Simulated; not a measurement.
# EuZn12, PBE: a self-consistent calculation at fixed positions

Program: an electronic-structure code (development build), plane waves with its own PAW datasets. The cell is a slab in vacuum. It was generated, and needn't be a real material.

## Input

Lengths are in Å, energies in eV and positions fractional. Keys for the starting density, mixing and convergence are left out.

```yaml
crystal:
  lattice:
    - [5.382335, 0.0, 0.0]
    - [-2.3659, 6.545466, 0.0]
    - [0.0, 0.0, 19.163675]
  atoms:
    - { symbol: Eu, position: [0.178314, 0.984764, 0.098837] }
    - { symbol: Zn, position: [0.44108, 0.996361, 0.2607] }
    - { symbol: Zn, position: [0.165209, 0.498304, 0.097801] }
    - { symbol: Zn, position: [0.94265, 2.4e-05, 0.267852] }
    - { symbol: Zn, position: [0.664242, 0.502917, 0.097258] }
    - { symbol: Zn, position: [0.526758, 0.778869, 0.016833] }
    - { symbol: Zn, position: [0.751306, 0.220926, 0.025459] }
    - { symbol: Zn, position: [0.796829, 0.217378, 0.166241] }
    - { symbol: Zn, position: [0.542927, 0.763498, 0.173456] }
    - { symbol: Zn, position: [0.365597, 0.368266, 0.218583] }
    - { symbol: Zn, position: [0.009717, 0.636335, 0.218875] }
    - { symbol: Zn, position: [0.531576, 0.631245, 0.317933] }
    - { symbol: Zn, position: [0.8736, 0.359512, 0.317859] }
kpoints:
  mp_grid: { grid: [4, 3, 1], shift: [0.0, 0.0, 0.0] }
magnetization:
  spin_polarized: false
scf:
  occupations: { method: fermi_dirac }
  lower_state_search: "off"
hamiltonian:
  pseudopotentials: { kind: paw }
  xc: pbe
basis:
  ecutwfc: 420
```

## Result

- Free energy: -48585.1609 eV per cell, -3737.3201 eV per atom (its zero depends on the PAW datasets)
- Energy extrapolated to zero smearing: -48584.6381 eV per cell
- Valence electrons: 161
- k-points at the start of the run: 7
- Spin: not polarised

Electrons near each atom are the smooth valence density's integral over a sphere (radii in Å: Eu 1.40, Zn 1.40). The spheres may overlap, only waves up to 11 Å⁻¹ are summed, and the values aren't ionic charges.

| Atom | Electrons |
|---|---|
| Eu 1 | 14.69 |
| Zn 2 | 11.15 |
| Zn 3 | 11.23 |
| Zn 4 | 11.08 |
| Zn 5 | 11.25 |
| Zn 6 | 10.97 |
| Zn 7 | 11.02 |
| Zn 8 | 11.22 |
| Zn 9 | 11.26 |
| Zn 10 | 11.11 |
| Zn 11 | 11.10 |
| Zn 12 | 10.94 |
| Zn 13 | 10.93 |

Long-wave Fourier components of the smooth valence density, as its integral over the cell times exp(-iG·r), in electrons:

| h k l | d, Å | Re | Im |
|---|---|---|---|
| 0 0 1 | 19.164 | 60.6 | -116 |
| 0 0 2 | 9.582 | -36.2 | -49.4 |
| 0 1 0 | 6.545 | -7.31 | 1.72 |
| 0 0 3 | 6.388 | 2.78 | 3.27 |
| 0 1 1 | 6.194 | 1.12 | 7.52 |
| 0 1 -1 | 6.194 | -0.40 | -5.32 |
| 0 1 2 | 5.405 | 0.88 | 1.76 |
| 0 1 -2 | 5.405 | 0.45 | -2.40 |
| 1 0 0 | 5.062 | -10.8 | 13.6 |
| 1 0 1 | 4.894 | -1.07 | 5.96 |
| 1 0 -1 | 4.894 | -13.2 | -0.41 |
| 1 -1 0 | 4.888 | -11.4 | 15.0 |
| 0 0 4 | 4.791 | 13.3 | -25.8 |
| 1 -1 1 | 4.737 | -1.93 | 8.72 |

This state isn't known to be the ground state.
